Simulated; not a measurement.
# Ag2La2Sb4, PBE: a self-consistent calculation at fixed positions

Program: an electronic-structure code (development build), plane waves with its own PAW datasets. The cell is strained, with displaced atoms. It was generated, and needn't be a real material.

## Input

Lengths are in Å, energies in eV and positions fractional. Keys for the starting density, mixing and convergence are left out.

```yaml
crystal:
  lattice:
    - [4.355011, 0.001007, -0.000376]
    - [0.001007, 4.346056, 0.00127]
    - [-0.000929, 0.003142, 10.761524]
  atoms:
    - { symbol: Ag, position: [0.741743, 0.229732, 0.012689] }
    - { symbol: Ag, position: [0.272005, 0.727996, 0.994536] }
    - { symbol: La, position: [0.288056, 0.220884, 0.762232] }
    - { symbol: La, position: [0.790762, 0.765379, 0.237721] }
    - { symbol: Sb, position: [0.264707, 0.22883, 0.317917] }
    - { symbol: Sb, position: [0.744524, 0.759012, 0.669302] }
    - { symbol: Sb, position: [0.690538, 0.270073, 0.504023] }
    - { symbol: Sb, position: [0.256772, 0.716346, 0.50687] }
kpoints:
  mp_grid: { grid: [4, 4, 2], shift: [0.0, 0.0, 0.5] }
magnetization:
  spin_polarized: false
scf:
  occupations: { method: fermi_dirac }
  lower_state_search: "off"
hamiltonian:
  pseudopotentials: { kind: paw }
  xc: pbe
basis:
  ecutwfc: 420
```

## Result

- Free energy: -53617.9416 eV per cell, -6702.2427 eV per atom (its zero depends on the PAW datasets)
- Energy extrapolated to zero smearing: -53617.8437 eV per cell
- Valence electrons: 120
- k-points at the start of the run: 16
- Spin: not polarised

Electrons near each atom are the smooth valence density's integral over a sphere (radii in Å: Ag 1.40, La 1.40, Sb 1.40). The spheres may overlap, only waves up to 11 Å⁻¹ are summed, and the values aren't ionic charges.

| Atom | Electrons |
|---|---|
| Ag 1 | 17.96 |
| Ag 2 | 17.95 |
| La 3 | 8.27 |
| La 4 | 8.26 |
| Sb 5 | 13.35 |
| Sb 6 | 13.41 |
| Sb 7 | 13.38 |
| Sb 8 | 13.35 |

Long-wave Fourier components of the smooth valence density, as its integral over the cell times exp(-iG·r), in electrons:

| h k l | d, Å | Re | Im |
|---|---|---|---|
| 0 0 1 | 10.761 | -3.13 | -0.39 |
| 0 0 2 | 5.381 | 27.5 | -4.38 |
| 1 0 0 | 4.355 | -8.91 | -0.67 |
| 0 1 0 | 4.346 | 0.02 | -0.06 |
| 1 0 -1 | 4.037 | 8.22 | 2.55 |
| 1 0 1 | 4.037 | -3.83 | -2.45 |
| 0 1 1 | 4.031 | -6.83 | -1.21 |
| 0 1 -1 | 4.029 | 12.3 | 0.05 |
| 0 0 3 | 3.587 | 25.4 | 2.63 |
| 1 0 -2 | 3.385 | -25.5 | 1.08 |
| 1 0 2 | 3.385 | 13.8 | 0.12 |
| 0 1 2 | 3.382 | 8.16 | 1.49 |
| 0 1 -2 | 3.380 | -20.0 | 0.71 |
| 1 1 0 | 3.077 | 17.1 | 7.53 |

This state isn't known to be the ground state.
